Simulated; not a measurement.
# Cu2Te2, PBE: a self-consistent calculation at fixed positions

Program: an electronic-structure code (development build), plane waves with its own PAW datasets. The cell is strained, with displaced atoms. It was generated, and needn't be a real material.

## Input

Lengths are in Å, energies in eV and positions fractional. Keys for the starting density, mixing and convergence are left out.

```yaml
crystal:
  lattice:
    - [3.071075, 0.017099, -0.015602]
    - [0.022174, 4.026597, 0.047897]
    - [-0.034526, 0.081734, 6.822851]
  atoms:
    - { symbol: Cu, position: [0.008292, 0.512839, 0.462918] }
    - { symbol: Cu, position: [0.471674, 0.983935, 0.518959] }
    - { symbol: Te, position: [0.005525, 0.984937, 0.185006] }
    - { symbol: Te, position: [0.449374, 0.484364, 0.758565] }
kpoints:
  mp_grid: { grid: [6, 5, 3], shift: [0.0, 0.5, 0.0] }
magnetization:
  spin_polarized: false
scf:
  occupations: { method: fermi_dirac }
  lower_state_search: "off"
hamiltonian:
  pseudopotentials: { kind: paw }
  xc: pbe
basis:
  ecutwfc: 420
```

## Result

- Free energy: -27209.9647 eV per cell, -6802.4912 eV per atom (its zero depends on the PAW datasets)
- Energy extrapolated to zero smearing: -27209.9371 eV per cell
- Valence electrons: 70
- k-points at the start of the run: 46
- Spin: not polarised

Electrons near each atom are the smooth valence density's integral over a sphere (radii in Å: Cu 1.40, Te 1.40). The spheres may overlap, only waves up to 11 Å⁻¹ are summed, and the values aren't ionic charges.

| Atom | Electrons |
|---|---|
| Cu 1 | 18.79 |
| Cu 2 | 18.72 |
| Te 3 | 14.08 |
| Te 4 | 14.22 |

Long-wave Fourier components of the smooth valence density, as its integral over the cell times exp(-iG·r), in electrons:

| h k l | d, Å | Re | Im |
|---|---|---|---|
| 0 0 1 | 6.821 | -28.8 | -0.87 |
| 0 1 0 | 4.026 | -0.04 | 2.91 |
| 0 1 1 | 3.504 | 5.36 | -17.1 |
| 0 1 -1 | 3.431 | 1.24 | 12.0 |
| 0 0 2 | 3.411 | 11.2 | -3.21 |
| 1 0 0 | 3.071 | 0.69 | -6.73 |
| 1 0 -1 | 2.811 | 0.53 | 24.4 |
| 1 0 1 | 2.789 | 5.71 | -18.3 |
| 0 1 2 | 2.634 | 4.06 | -13.5 |
| 0 1 -2 | 2.572 | 3.04 | 18.4 |
| 1 1 0 | 2.455 | -10.8 | 1.72 |
| 1 -1 0 | 2.428 | -11.0 | -0.69 |
| 1 1 1 | 2.314 | 25.7 | 3.56 |
| 1 1 -1 | 2.305 | 29.0 | 0.73 |

This state isn't known to be the ground state.
